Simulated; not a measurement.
# V3Pd, r2SCAN +U with spin-orbit coupling: a self-consistent calculation at fixed positions

Program: an electronic-structure code (development build), plane waves with its own PAW datasets. The cell is a known structure type with other elements put in, then strained and with its atoms displaced. It was generated, and needn't be a real material.

## Input

Lengths are in Å, energies in eV and positions fractional. Keys for the starting density, mixing and convergence are left out.

```yaml
crystal:
  lattice:
    - [3.934293, -0.008321, 0.024152]
    - [-0.008321, 3.912131, -0.015553]
    - [0.024152, -0.015553, 3.94082]
  atoms:
    - { symbol: V, position: [0.001894, 0.506189, 0.513706] }
    - { symbol: V, position: [0.513523, 0.010873, 0.509874] }
    - { symbol: V, position: [0.518416, 0.499317, 0.007055] }
    - { symbol: Pd, position: [0.988343, 0.011675, 0.99922] }
kpoints:
  mp_grid: { grid: [5, 5, 5], shift: [0.5, 0.0, 0.5] }
magnetization:
  noncollinear: true
  spin_orbit: true
scf:
  occupations: { method: fermi_dirac }
hamiltonian:
  pseudopotentials: { kind: paw_fr }
  xc: r2scan
  hubbard:
    projectors: all-electron-ortho-atomic
    sites: [{ species: V, l: d, u_eff: 1.07 }]
basis:
  ecutwfc: 500
```

## Result

- Free energy: -15722.9014 eV per cell, -3930.7254 eV per atom (its zero depends on the PAW datasets)
- Energy extrapolated to zero smearing: -15722.7833 eV per cell
- Valence electrons: 57
- k-points at the start of the run: 63
- Spin: spinor wavefunctions, with every site's spin moment under 0.01 μB

Electrons near each atom are the smooth valence density's integral over a sphere (radii in Å: V 1.40, Pd 1.40). The spheres may overlap, only waves up to 11 Å⁻¹ are summed, and the values aren't ionic charges.

| Atom | Electrons |
|---|---|
| V 1 | 12.13 |
| V 2 | 12.14 |
| V 3 | 12.14 |
| Pd 4 | 17.52 |

Eigenvalues of the Hubbard occupation matrices (spin and orbital together):

- V 1 3d: 0.27 0.27 0.32 0.32 0.41 0.41 0.47 0.47 0.50 0.50
- V 2 3d: 0.28 0.28 0.32 0.32 0.41 0.41 0.46 0.46 0.50 0.50
- V 3 3d: 0.27 0.27 0.32 0.32 0.42 0.42 0.47 0.47 0.49 0.49

Long-wave Fourier components of the smooth valence density, as the integral over the cell of the density times exp(-iG·r), in electrons:

| h k l | d, Å | Re | Im |
|---|---|---|---|
| 0 0 1 | 3.941 | 4.03 | 1.10 |
| 1 0 0 | 3.934 | 4.05 | 2.89 |
| 0 1 0 | 3.912 | 3.92 | -1.35 |
| 1 0 1 | 2.801 | 3.18 | 1.72 |
| 0 1 -1 | 2.787 | 3.12 | -0.81 |
| 1 -1 0 | 2.780 | 2.98 | 0.56 |
| 1 1 0 | 2.768 | 3.19 | 0.71 |
| 1 0 -1 | 2.767 | 3.16 | 0.54 |
| 0 1 1 | 2.765 | 3.13 | -0.40 |
| 1 -1 1 | 2.287 | 28.2 | -0.63 |
| 1 1 1 | 2.268 | 27.8 | -3.22 |
| 1 1 -1 | 2.262 | 28.0 | -0.83 |
| 1 -1 -1 | 2.256 | 27.8 | 1.76 |
| 0 0 2 | 1.970 | 23.6 | -2.06 |

This state isn't known to be the ground state.
